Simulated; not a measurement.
# Na4Cd4, PBE: a self-consistent calculation at fixed positions

Program: an electronic-structure code (development build), plane waves with its own PAW datasets. The cell is a known structure type with other elements put in, then strained and with its atoms displaced. It was generated, and needn't be a real material.

## Input

Lengths are in Å, energies in eV and positions fractional. Keys for the starting density, mixing and convergence are left out.

```yaml
crystal:
  lattice:
    - [6.345064, 0.01986, 0.009111]
    - [0.019982, 6.430498, -0.028381]
    - [0.008542, -0.030765, 6.569878]
  atoms:
    - { symbol: Na, position: [0.227341, 0.274106, 0.257073] }
    - { symbol: Na, position: [0.756194, 0.789554, 0.226458] }
    - { symbol: Na, position: [0.252326, 0.762801, 0.75643] }
    - { symbol: Na, position: [0.7479, 0.213613, 0.747762] }
    - { symbol: Cd, position: [0.510788, 0.496645, 0.025328] }
    - { symbol: Cd, position: [0.480485, 0.008965, 0.484641] }
    - { symbol: Cd, position: [0.026844, 0.486592, 0.488935] }
    - { symbol: Cd, position: [0.033201, 0.997844, 0.00321] }
kpoints:
  mp_grid: { grid: [3, 3, 3], shift: [0.0, 0.0, 0.0] }
magnetization:
  spin_polarized: false
scf:
  occupations: { method: fermi_dirac, width: 0.021 }
  lower_state_search: "off"
hamiltonian:
  pseudopotentials: { kind: paw }
  xc: pbe
basis:
  ecutwfc: 420
```

## Result

- Free energy: -38959.4307 eV per cell, -4869.9288 eV per atom (its zero depends on the PAW datasets)
- Energy extrapolated to zero smearing: -38959.4260 eV per cell
- Valence electrons: 116
- k-points at the start of the run: 14
- Spin: not polarised

Electrons near each atom are the smooth valence density's integral over a sphere (radii in Å: Na 1.40, Cd 1.40). The spheres may overlap, only waves up to 11 Å⁻¹ are summed, and the values aren't ionic charges.

| Atom | Electrons |
|---|---|
| Na 1 | 8.53 |
| Na 2 | 8.37 |
| Na 3 | 8.39 |
| Na 4 | 8.33 |
| Cd 5 | 18.68 |
| Cd 6 | 18.70 |
| Cd 7 | 18.70 |
| Cd 8 | 18.73 |

Long-wave Fourier components of the smooth valence density, as its integral over the cell times exp(-iG·r), in electrons:

| h k l | d, Å | Re | Im |
|---|---|---|---|
| 0 0 1 | 6.570 | 0.96 | -6.19 |
| 0 1 0 | 6.430 | 3.35 | -2.66 |
| 1 0 0 | 6.345 | 0.78 | -7.70 |
| 0 1 -1 | 4.616 | 1.17 | 0.56 |
| 0 1 1 | 4.575 | -0.09 | 7.52 |
| 1 0 1 | 4.570 | -0.34 | 4.68 |
| 1 0 -1 | 4.558 | 0.24 | 2.35 |
| 1 1 0 | 4.531 | -0.18 | -0.36 |
| 1 -1 0 | 4.502 | 0.02 | 0.99 |
| 1 1 -1 | 3.737 | 58.9 | -31.4 |
| 1 -1 1 | 3.728 | 62.2 | -33.8 |
| 1 1 1 | 3.722 | 60.5 | 24.0 |
| 1 -1 -1 | 3.700 | 57.5 | 22.2 |
| 0 0 2 | 3.285 | 28.7 | -1.35 |

This state isn't known to be the ground state.
